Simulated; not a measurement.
# Si4O8N4Pb2CoTe, a composed functional: a self-consistent calculation at fixed positions

Program: an electronic-structure code (development build), plane waves with its own PAW datasets. The cell is a stack of two films. It was generated, and needn't be a real material.

## Input

Lengths are in Å, energies in eV and positions fractional. Keys for the starting density, mixing and convergence are left out.

```yaml
crystal:
  lattice:
    - [5.691508, -0.083601, -0.005567]
    - [2.762165, -4.916111, 0.158148]
    - [-0.009982, -0.327338, 10.049448]
  atoms:
    - { symbol: Si, position: [0.647052, 0.390293, 0.07572] }
    - { symbol: Si, position: [0.580447, 0.73436, 0.315413] }
    - { symbol: Si, position: [0.279259, 0.024378, 0.077751] }
    - { symbol: Si, position: [0.94747, 0.087438, 0.320393] }
    - { symbol: O, position: [0.398008, 0.267248, 0.100182] }
    - { symbol: O, position: [0.806085, 0.874295, 0.331803] }
    - { symbol: "N", position: [0.707557, 0.402335, 0.378822] }
    - { symbol: "N", position: [0.515897, 0.698245, 0.160055] }
    - { symbol: "N", position: [0.262548, 0.971741, 0.385878] }
    - { symbol: "N", position: [0.941049, 0.163177, 0.153274] }
    - { symbol: Pb, position: [0.222214, 0.37275, 0.534977] }
    - { symbol: Pb, position: [0.883918, 0.053035, 0.780002] }
    - { symbol: Co, position: [0.239364, 0.377949, 0.920105] }
    - { symbol: Te, position: [0.563052, 0.718531, 0.665433] }
    - { symbol: O, position: [0.720534, 0.395064, 0.537499] }
    - { symbol: O, position: [0.873809, 0.554256, 0.7848] }
    - { symbol: O, position: [0.392304, 0.03298, 0.78526] }
    - { symbol: O, position: [0.243387, 0.868736, 0.547488] }
    - { symbol: O, position: [0.396218, 0.552972, 0.783528] }
    - { symbol: O, position: [0.720823, 0.875376, 0.538141] }
kpoints:
  mp_grid: { grid: [4, 4, 2], shift: [0.0, 0.0, 0.5] }
magnetization:
  spin_polarized: false
scf:
  occupations: { method: methfessel_paxton, width: 0.0251 }
  lower_state_search: "off"
hamiltonian:
  pseudopotentials: { kind: paw }
  xc: { exchange: r2scan, correlation: pbe }
basis:
  ecutwfc: 500
```

## Result

- Free energy: -44599.4316 eV per cell, -2229.9716 eV per atom (its zero depends on the PAW datasets)
- Energy extrapolated to zero smearing: -44599.4319 eV per cell
- Valence electrons: 145
- k-points at the start of the run: 16
- Spin: not polarised

Electrons near each atom are the smooth valence density's integral over a sphere (radii in Å: Si 1.40, O 0.95, N 1.02, Pb 1.40, Co 1.39, Te 1.40). The spheres may overlap, only waves up to 11 Å⁻¹ are summed, and the values aren't ionic charges.

| Atom | Electrons |
|---|---|
| Si 1 | 4.60 |
| Si 2 | 5.45 |
| Si 3 | 4.26 |
| Si 4 | 5.71 |
| O 5 | 5.78 |
| O 6 | 5.83 |
| N 7 | 5.17 |
| N 8 | 5.35 |
| N 9 | 5.10 |
| N 10 | 5.35 |
| Pb 11 | 11.68 |
| Pb 12 | 11.69 |
| Co 13 | 16.45 |
| Te 14 | 14.91 |
| O 15 | 5.68 |
| O 16 | 5.71 |
| O 17 | 5.65 |
| O 18 | 5.68 |
| O 19 | 5.67 |
| O 20 | 5.66 |

Long-wave Fourier components of the smooth valence density, as its integral over the cell times exp(-iG·r), in electrons:

| h k l | d, Å | Re | Im |
|---|---|---|---|
| 0 0 1 | 10.033 | -13.2 | 25.4 |
| 0 0 2 | 5.017 | -3.35 | -0.30 |
| 1 0 0 | 4.919 | -13.1 | -5.73 |
| 1 1 0 | 4.909 | -7.51 | -8.98 |
| 0 1 0 | 4.867 | -5.11 | -5.81 |
| 0 1 1 | 4.496 | -10.7 | -27.4 |
| 1 0 -1 | 4.478 | -3.97 | -11.0 |
| 1 1 1 | 4.466 | -5.48 | 6.42 |
| 1 0 1 | 4.358 | 7.80 | -17.8 |
| 1 1 -1 | 4.355 | -1.35 | 21.2 |
| 0 1 -1 | 4.271 | -1.91 | -10.1 |
| 0 1 2 | 3.614 | -3.67 | -17.3 |
| 1 0 -2 | 3.574 | -5.39 | -35.1 |
| 1 1 2 | 3.566 | -28.5 | 7.33 |

This state isn't known to be the ground state.
